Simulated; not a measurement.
# K4Cs4, ωPBEh: a self-consistent calculation at fixed positions

Program: an electronic-structure code (development build), plane waves with its own PAW datasets. The cell is a known structure type with other elements put in, at an estimated volume. It was generated, and needn't be a real material.

## Input

Lengths are in Å, energies in eV and positions fractional. Keys for the starting density, mixing and convergence are left out.

```yaml
crystal:
  lattice:
    - [6.661468, 0.0, 0.0]
    - [0.0, 6.661468, 0.0]
    - [0.0, 0.0, 6.661468]
  atoms:
    - { symbol: K, position: [0.84, 0.84, 0.84] }
    - { symbol: K, position: [0.66, 0.16, 0.34] }
    - { symbol: K, position: [0.34, 0.66, 0.16] }
    - { symbol: K, position: [0.16, 0.34, 0.66] }
    - { symbol: Cs, position: [0.14, 0.14, 0.14] }
    - { symbol: Cs, position: [0.36, 0.86, 0.64] }
    - { symbol: Cs, position: [0.64, 0.36, 0.86] }
    - { symbol: Cs, position: [0.86, 0.64, 0.36] }
kpoints:
  mp_grid: { grid: [2, 2, 2], shift: [0, 0, 0] }
magnetization:
  spin_polarized: false
scf:
  occupations: { method: fermi_dirac }
hamiltonian:
  pseudopotentials: { kind: paw }
  xc: wpbeh
basis:
  ecutwfc: 420
```

## Result

The hybrid ran on the mesh above. Its free energy and density were then corrected to a 3×3×3 mesh, by adding the change that a PBE run showed between the two meshes.

- Free energy: -28835.7244 eV per cell, -3604.4655 eV per atom (its zero depends on the PAW datasets)
- Valence electrons: 72
- k-points at the start of the run: 4
- Spin: not polarised

Electrons near each atom are the smooth valence density's integral over a sphere (radii in Å: K 1.40, Cs 1.40). The spheres may overlap, only waves up to 11 Å⁻¹ are summed, and the values aren't ionic charges.

| Atom | Electrons |
|---|---|
| K 1 | 7.93 |
| K 2 | 7.93 |
| K 3 | 7.93 |
| K 4 | 7.93 |
| Cs 5 | 6.73 |
| Cs 6 | 6.73 |
| Cs 7 | 6.73 |
| Cs 8 | 6.73 |

Long-wave Fourier components of the smooth valence density, as its integral over the cell times exp(-iG·r), in electrons:

| h k l | d, Å | Re | Im |
|---|---|---|---|
| 0 1 1 | 4.710 | 0.00 | 1.73 |
| 0 1 -1 | 4.710 | 0.00 | 1.73 |
| 1 0 1 | 4.710 | 0.00 | 1.73 |
| 1 0 -1 | 4.710 | 0.00 | -1.73 |
| 1 1 0 | 4.710 | 0.00 | 1.73 |
| 1 -1 0 | 4.710 | 0.00 | 1.73 |
| 1 1 1 | 3.846 | 7.79 | -6.47 |
| 1 1 -1 | 3.846 | 7.79 | 6.47 |
| 1 -1 1 | 3.846 | 7.79 | 6.47 |
| 1 -1 -1 | 3.846 | 7.79 | -6.47 |
| 0 0 2 | 3.331 | -11.6 | 0.00 |
| 0 2 0 | 3.331 | -11.6 | 0.00 |
| 2 0 0 | 3.331 | -11.6 | 0.00 |
| 0 1 2 | 2.979 | 0.00 | 2.14 |

This state isn't known to be the ground state.
